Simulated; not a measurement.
# Li12P4, r2SCAN: a self-consistent calculation at fixed positions

Program: an electronic-structure code (development build), plane waves with its own PAW datasets. The cell is a slab in vacuum. It was generated, and needn't be a real material.

## Input

Lengths are in Å, energies in eV and positions fractional. Keys for the starting density, mixing and convergence are left out.

```yaml
crystal:
  lattice:
    - [4.188223, 0.0, 0.0]
    - [0.319712, 7.341963, 0.0]
    - [0.0, 0.0, 23.25052898]
  atoms:
    - { symbol: Li, position: [0.780243, 0.262369, 0.42013086] }
    - { symbol: Li, position: [0.276416, 0.273119, 0.58866604] }
    - { symbol: Li, position: [0.821963, 0.765637, 0.42173599] }
    - { symbol: Li, position: [0.24759, 0.766324, 0.56252606] }
    - { symbol: Li, position: [0.27409, 0.583663, 0.47075524] }
    - { symbol: Li, position: [0.879334, 0.607915, 0.62628577] }
    - { symbol: Li, position: [0.25296, 0.118437, 0.37161915] }
    - { symbol: Li, position: [0.780536, 0.080612, 0.52192841] }
    - { symbol: Li, position: [0.240075, 0.93173, 0.48522742] }
    - { symbol: Li, position: [0.89527, 0.932687, 0.63441692] }
    - { symbol: Li, position: [0.245456, 0.431807, 0.37414456] }
    - { symbol: Li, position: [0.769966, 0.379938, 0.52520747] }
    - { symbol: P, position: [0.273596, 0.277195, 0.4724391] }
    - { symbol: P, position: [0.809545, 0.235176, 0.63053708] }
    - { symbol: P, position: [0.245088, 0.749778, 0.36558308] }
    - { symbol: P, position: [0.743261, 0.760977, 0.51692575] }
kpoints:
  mp_grid: { grid: [4, 3, 1], shift: [0.0, 0.5, 0.0] }
magnetization:
  spin_polarized: false
scf:
  occupations: { method: cold, width: 0.0126 }
  lower_state_search: "off"
hamiltonian:
  pseudopotentials: { kind: paw }
  xc: r2scan
efield:
  axis: 3
  dipole_correction: true
basis:
  ecutwfc: 500
```

## Result

- Free energy: -5501.7239 eV per cell, -343.8577 eV per atom (its zero depends on the PAW datasets)
- Energy extrapolated to zero smearing: -5501.7239 eV per cell
- Valence electrons: 56
- k-points at the start of the run: 7
- Spin: not polarised

Electrons near each atom are the smooth valence density's integral over a sphere (radii in Å: Li 1.40, P 1.39). The spheres may overlap, only waves up to 11 Å⁻¹ are summed, and the values aren't ionic charges.

| Atom | Electrons |
|---|---|
| Li 1 | 2.84 |
| Li 2 | 3.01 |
| Li 3 | 3.14 |
| Li 4 | 2.98 |
| Li 5 | 3.02 |
| Li 6 | 2.48 |
| Li 7 | 2.57 |
| Li 8 | 2.90 |
| Li 9 | 2.90 |
| Li 10 | 2.72 |
| Li 11 | 2.81 |
| Li 12 | 2.87 |
| P 13 | 4.60 |
| P 14 | 4.38 |
| P 15 | 4.26 |
| P 16 | 4.60 |

Long-wave Fourier components of the smooth valence density, as its integral over the cell times exp(-iG·r), in electrons:

| h k l | d, Å | Re | Im |
|---|---|---|---|
| 0 0 1 | 23.250 | -46.7 | -0.39 |
| 0 0 2 | 11.625 | 24.9 | 0.66 |
| 0 0 3 | 7.750 | -3.96 | -0.80 |
| 0 1 0 | 7.342 | 0.30 | -0.75 |
| 0 1 1 | 7.001 | 2.76 | 1.76 |
| 0 1 -1 | 7.001 | -3.11 | -0.66 |
| 0 1 2 | 6.208 | -3.15 | -1.67 |
| 0 1 -2 | 6.208 | 3.09 | 1.76 |
| 0 0 4 | 5.813 | -6.02 | 0.83 |
| 0 1 3 | 5.330 | 0.43 | 0.46 |
| 0 1 -3 | 5.330 | -0.54 | -2.33 |
| 0 0 5 | 4.650 | 4.00 | -0.69 |
| 0 1 4 | 4.557 | 3.12 | 1.06 |
| 0 1 -4 | 4.557 | -1.92 | 2.49 |

This state isn't known to be the ground state.
